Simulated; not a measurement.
# Ca2F7VK, r2SCAN: a self-consistent calculation at fixed positions

Program: an electronic-structure code (development build), plane waves with its own PAW datasets. The cell is a stack of two films. It was generated, and needn't be a real material.

## Input

Lengths are in Å, energies in eV and positions fractional. Keys for the starting density, mixing and convergence are left out.

```yaml
crystal:
  lattice:
    - [4.833781, 0.017051, -0.025171]
    - [-0.01421, -4.044079, 0.002566]
    - [-0.045626, -0.00558, 8.715612]
  atoms:
    - { symbol: Ca, position: [0.661545, 0.535876, 0.123438] }
    - { symbol: Ca, position: [0.126302, 0.973624, 0.370165] }
    - { symbol: F, position: [0.43, 0.977097, 0.100897] }
    - { symbol: F, position: [0.917963, 0.577814, 0.369349] }
    - { symbol: F, position: [0.916845, 0.000817, 0.130278] }
    - { symbol: F, position: [0.416504, 0.540263, 0.363832] }
    - { symbol: V, position: [0.973957, 0.273968, 0.618155] }
    - { symbol: F, position: [0.94083, 0.709449, 0.604666] }
    - { symbol: F, position: [0.411597, 0.192731, 0.635825] }
    - { symbol: F, position: [0.896674, 0.190428, 0.815153] }
    - { symbol: K, position: [0.407248, 0.673986, 0.823238] }
kpoints:
  mp_grid: { grid: [4, 5, 2], shift: [0.0, 0.0, 0.5] }
magnetization:
  spin_polarized: false
scf:
  occupations: { method: fermi_dirac, width: 0.0218 }
  lower_state_search: "off"
hamiltonian:
  pseudopotentials: { kind: paw }
  xc: r2scan
basis:
  ecutwfc: 500
```

## Result

- Free energy: -13782.3019 eV per cell, -1252.9365 eV per atom (its zero depends on the PAW datasets)
- Energy extrapolated to zero smearing: -13782.2970 eV per cell
- Valence electrons: 91
- k-points at the start of the run: 20
- Spin: not polarised

Electrons near each atom are the smooth valence density's integral over a sphere (radii in Å: Ca 1.40, F 0.96, V 1.40, K 1.40). The spheres may overlap, only waves up to 11 Å⁻¹ are summed, and the values aren't ionic charges.

| Atom | Electrons |
|---|---|
| Ca 1 | 8.49 |
| Ca 2 | 8.88 |
| F 3 | 6.75 |
| F 4 | 6.82 |
| F 5 | 6.75 |
| F 6 | 6.73 |
| V 7 | 12.88 |
| F 8 | 6.81 |
| F 9 | 6.71 |
| F 10 | 6.77 |
| K 11 | 7.85 |

Long-wave Fourier components of the smooth valence density, as its integral over the cell times exp(-iG·r), in electrons:

| h k l | d, Å | Re | Im |
|---|---|---|---|
| 0 0 1 | 8.715 | -11.3 | -1.21 |
| 1 0 0 | 4.833 | 11.4 | 2.16 |
| 0 0 2 | 4.358 | -6.88 | -12.4 |
| 1 0 -1 | 4.246 | -16.6 | 2.29 |
| 1 0 1 | 4.208 | -14.9 | 11.3 |
| 0 1 0 | 4.044 | -0.24 | -1.76 |
| 0 1 1 | 3.670 | 21.3 | 3.47 |
| 0 1 -1 | 3.667 | -4.79 | 4.70 |
| 1 0 -2 | 3.253 | -9.76 | 1.90 |
| 1 0 2 | 3.220 | 10.5 | -1.54 |
| 1 -1 0 | 3.112 | 4.98 | -0.72 |
| 1 1 0 | 3.091 | 8.27 | -13.8 |
| 0 1 2 | 2.966 | -9.24 | -7.81 |
| 0 1 -2 | 2.962 | 12.3 | 11.7 |

This state isn't known to be the ground state.
